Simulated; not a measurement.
# Hg2Se2, PBE: a self-consistent calculation at fixed positions

Program: an electronic-structure code (development build), plane waves with its own PAW datasets. The cell is strained, with displaced atoms. It was generated, and needn't be a real material.

## Input

Lengths are in Å, energies in eV and positions fractional. Keys for the starting density, mixing and convergence are left out.

```yaml
crystal:
  lattice:
    - [-3.080999, 6.063998, 3.082537]
    - [3.071527, 0.032986, 3.007094]
    - [2.992957, 2.9322, 0.111556]
  atoms:
    - { symbol: Hg, position: [0.0054, 0.008976, 0.981808] }
    - { symbol: Hg, position: [0.502182, 0.506638, 0.012715] }
    - { symbol: Se, position: [0.122659, 0.376165, 0.259764] }
    - { symbol: Se, position: [0.623009, 0.89041, 0.237584] }
kpoints:
  mp_grid: { grid: [3, 5, 5], shift: [0.0, 0.0, 0.0] }
magnetization:
  spin_polarized: false
scf:
  occupations: { method: fermi_dirac }
  lower_state_search: "off"
hamiltonian:
  pseudopotentials: { kind: paw }
  xc: pbe
basis:
  ecutwfc: 420
```

## Result

- Free energy: -38565.3785 eV per cell, -9641.3446 eV per atom (its zero depends on the PAW datasets)
- Energy extrapolated to zero smearing: -38565.3751 eV per cell
- Valence electrons: 72
- k-points at the start of the run: 38
- Spin: not polarised

Electrons near each atom are the smooth valence density's integral over a sphere (radii in Å: Hg 1.40, Se 1.40). The spheres may overlap, only waves up to 11 Å⁻¹ are summed, and the values aren't ionic charges.

| Atom | Electrons |
|---|---|
| Hg 1 | 18.74 |
| Hg 2 | 18.72 |
| Se 3 | 15.18 |
| Se 4 | 15.14 |

Long-wave Fourier components of the smooth valence density, as its integral over the cell times exp(-iG·r), in electrons:

| h k l | d, Å | Re | Im |
|---|---|---|---|
| 1 0 0 | 7.033 | 0.01 | -0.34 |
| 0 1 1 | 3.658 | 0.54 | 2.98 |
| 0 1 0 | 3.570 | 0.71 | -1.01 |
| 2 0 0 | 3.516 | 28.6 | -25.2 |
| 1 1 1 | 3.509 | 28.6 | 22.3 |
| 1 0 1 | 3.506 | -1.17 | 3.55 |
| 1 -1 0 | 3.455 | 26.1 | 24.3 |
| 0 0 1 | 3.337 | 27.1 | -22.7 |
| 1 -1 -1 | 3.033 | 3.19 | -1.07 |
| 2 0 1 | 2.970 | 3.13 | -1.51 |
| 1 1 0 | 2.967 | 3.11 | -0.98 |
| 2 1 1 | 2.794 | 0.44 | 1.29 |
| 2 -1 0 | 2.779 | 0.66 | -0.87 |
| 1 0 -1 | 2.685 | -1.09 | -1.42 |

This state isn't known to be the ground state.
